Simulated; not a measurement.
# Ce4Ni2Si6, r2SCAN +U: a self-consistent calculation at fixed positions

Program: an electronic-structure code (development build), plane waves with its own PAW datasets. The cell is a known structure type with other elements put in, then strained and with its atoms displaced. It was generated, and needn't be a real material.

## Input

Lengths are in Å, energies in eV and positions fractional. Keys for the starting density, mixing and convergence are left out.

```yaml
crystal:
  lattice:
    - [8.162715, 0.053497, -0.053087]
    - [-4.035028, 6.953943, 0.00052]
    - [-0.027493, -0.015562, 4.214011]
  atoms:
    - { symbol: Ce, position: [0.999233, 0.996975, 0.990667] }
    - { symbol: Ce, position: [0.499393, 0.999522, 0.991398] }
    - { symbol: Ce, position: [0.494439, 0.496509, 0.000122] }
    - { symbol: Ce, position: [0.994341, 0.495906, 0.99797] }
    - { symbol: Ni, position: [0.335619, 0.667672, 0.504264] }
    - { symbol: Ni, position: [0.6746, 0.333721, 0.50196] }
    - { symbol: Si, position: [0.177817, 0.346632, 0.509263] }
    - { symbol: Si, position: [0.828039, 0.171055, 0.504132] }
    - { symbol: Si, position: [0.661488, 0.832503, 0.49723] }
    - { symbol: Si, position: [0.822756, 0.659842, 0.499223] }
    - { symbol: Si, position: [0.152826, 0.821546, 0.497773] }
    - { symbol: Si, position: [0.342033, 0.167961, 0.501341] }
kpoints:
  mp_grid: { grid: [3, 3, 4], shift: [0.5, 0.5, 0.5] }
magnetization:
  spin_polarized: false
scf:
  occupations: { method: gaussian, width: 0.204 }
hamiltonian:
  pseudopotentials: { kind: paw }
  xc: r2scan
  hubbard:
    projectors: all-electron-ortho-atomic
    sites:
      - { species: Ce, l: f, u_eff: 2.85 }
      - { species: Ni, l: d, u_eff: 4.49 }
basis:
  ecutwfc: 500
```

## Result

- Free energy: -41884.5074 eV per cell, -3490.3756 eV per atom (its zero depends on the PAW datasets)
- Energy extrapolated to zero smearing: -41884.3143 eV per cell
- Valence electrons: 108
- k-points at the start of the run: 18
- Spin: not polarised

Electrons near each atom are the smooth valence density's integral over a sphere (radii in Å: Ce 1.40, Ni 1.38, Si 1.40). The spheres may overlap, only waves up to 11 Å⁻¹ are summed, and the values aren't ionic charges.

| Atom | Electrons |
|---|---|
| Ce 1 | 9.25 |
| Ce 2 | 9.25 |
| Ce 3 | 9.26 |
| Ce 4 | 9.26 |
| Ni 5 | 17.99 |
| Ni 6 | 18.04 |
| Si 7 | 3.57 |
| Si 8 | 3.62 |
| Si 9 | 3.61 |
| Si 10 | 3.64 |
| Si 11 | 3.56 |
| Si 12 | 3.53 |

Eigenvalues of the Hubbard occupation matrices (for one spin):

- Ce 1 4f: 0.01 0.01 0.01 0.02 0.02 0.04 0.32
- Ce 2 4f: 0.01 0.01 0.02 0.02 0.02 0.02 0.34
- Ce 3 4f: 0.01 0.01 0.02 0.02 0.02 0.03 0.34
- Ce 4 4f: 0.01 0.01 0.02 0.02 0.02 0.03 0.33
- Ni 5 3d: 0.88 0.88 0.90 0.93 0.93
- Ni 6 3d: 0.88 0.88 0.90 0.93 0.93

Long-wave Fourier components of the smooth valence density, as its integral over the cell times exp(-iG·r), in electrons:

| h k l | d, Å | Re | Im |
|---|---|---|---|
| 1 0 0 | 7.087 | -13.8 | 0.79 |
| 1 -1 0 | 7.006 | -14.7 | 0.28 |
| 0 1 0 | 6.980 | -14.5 | -0.05 |
| 0 0 1 | 4.214 | -15.8 | 1.63 |
| 2 -1 0 | 4.081 | 26.8 | -2.80 |
| 1 1 0 | 4.066 | 26.8 | -0.53 |
| 1 -2 0 | 4.020 | 26.8 | -1.24 |
| 1 0 -1 | 3.646 | 12.8 | -0.47 |
| 1 -1 -1 | 3.623 | 14.2 | -0.12 |
| 0 1 -1 | 3.619 | 13.5 | -0.57 |
| 1 -1 1 | 3.599 | 13.6 | -0.77 |
| 1 0 1 | 3.598 | 13.3 | -0.71 |
| 0 1 1 | 3.596 | 13.5 | -0.04 |
| 2 0 0 | 3.543 | 2.45 | 1.78 |

This state isn't known to be the ground state.
